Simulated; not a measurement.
# K2MnSe2O6, r2SCAN: a self-consistent calculation at fixed positions

Program: an electronic-structure code (development build), plane waves with its own PAW datasets. The cell is strained, with displaced atoms. It was generated, and needn't be a real material.

## Input

Lengths are in Å, energies in eV and positions fractional. Keys for the starting density, mixing and convergence are left out.

```yaml
crystal:
  lattice:
    - [2.804421, 4.826184, 0.005506]
    - [-2.819728, 4.835021, 0.029568]
    - [-0.021563, -3.197961, 6.195172]
  atoms:
    - { symbol: K, position: [0.209206, 0.208496, 0.588048] }
    - { symbol: K, position: [0.784885, 0.86034, 0.435069] }
    - { symbol: Mn, position: [0.016024, 0.962456, 0.991359] }
    - { symbol: Se, position: [0.630993, 0.657045, 0.891112] }
    - { symbol: Se, position: [0.377557, 0.394298, 0.12491] }
    - { symbol: O, position: [0.755821, 0.315026, 0.79885] }
    - { symbol: O, position: [0.750311, 0.767194, 0.784274] }
    - { symbol: O, position: [0.314276, 0.720949, 0.79438] }
    - { symbol: O, position: [0.233904, 0.735343, 0.235177] }
    - { symbol: O, position: [0.742119, 0.270228, 0.272329] }
    - { symbol: O, position: [0.283273, 0.241757, 0.238394] }
kpoints:
  mp_grid: { grid: [4, 4, 3], shift: [0.5, 0.0, 0.0] }
magnetization:
  spin_polarized: false
scf:
  occupations: { method: fermi_dirac }
  lower_state_search: "off"
hamiltonian:
  pseudopotentials: { kind: paw }
  xc: r2scan
basis:
  ecutwfc: 500
```

## Result

- Free energy: -21352.1848 eV per cell, -1941.1077 eV per atom (its zero depends on the PAW datasets)
- Energy extrapolated to zero smearing: -21352.0642 eV per cell
- Valence electrons: 101
- k-points at the start of the run: 24
- Spin: not polarised

Electrons near each atom are the smooth valence density's integral over a sphere (radii in Å: K 1.40, Mn 1.40, Se 1.40, O 0.95). The spheres may overlap, only waves up to 11 Å⁻¹ are summed, and the values aren't ionic charges.

| Atom | Electrons |
|---|---|
| K 1 | 7.86 |
| K 2 | 7.85 |
| Mn 3 | 14.16 |
| Se 4 | 18.38 |
| Se 5 | 16.76 |
| O 6 | 5.87 |
| O 7 | 5.94 |
| O 8 | 6.03 |
| O 9 | 5.83 |
| O 10 | 5.67 |
| O 11 | 5.74 |

Long-wave Fourier components of the smooth valence density, as its integral over the cell times exp(-iG·r), in electrons:

| h k l | d, Å | Re | Im |
|---|---|---|---|
| 0 0 1 | 6.207 | 25.7 | 0.03 |
| 0 1 0 | 4.722 | -2.70 | 4.69 |
| 1 0 0 | 4.693 | -5.37 | 0.00 |
| 1 1 -1 | 4.668 | -4.00 | 2.97 |
| 1 0 -1 | 4.311 | 12.6 | -1.92 |
| 1 1 0 | 4.300 | 11.0 | 2.42 |
| 0 1 -1 | 4.294 | 11.2 | 7.24 |
| 0 1 1 | 3.383 | -21.8 | 8.31 |
| 1 0 1 | 3.353 | -18.9 | 0.01 |
| 1 1 -2 | 3.340 | -19.9 | -1.18 |
| 0 0 2 | 3.103 | -6.50 | 6.78 |
| 1 0 -2 | 2.960 | 39.2 | 1.39 |
| 1 1 1 | 2.960 | 36.4 | -4.90 |
| 0 1 -2 | 2.942 | 36.3 | 1.13 |

This state isn't known to be the ground state.
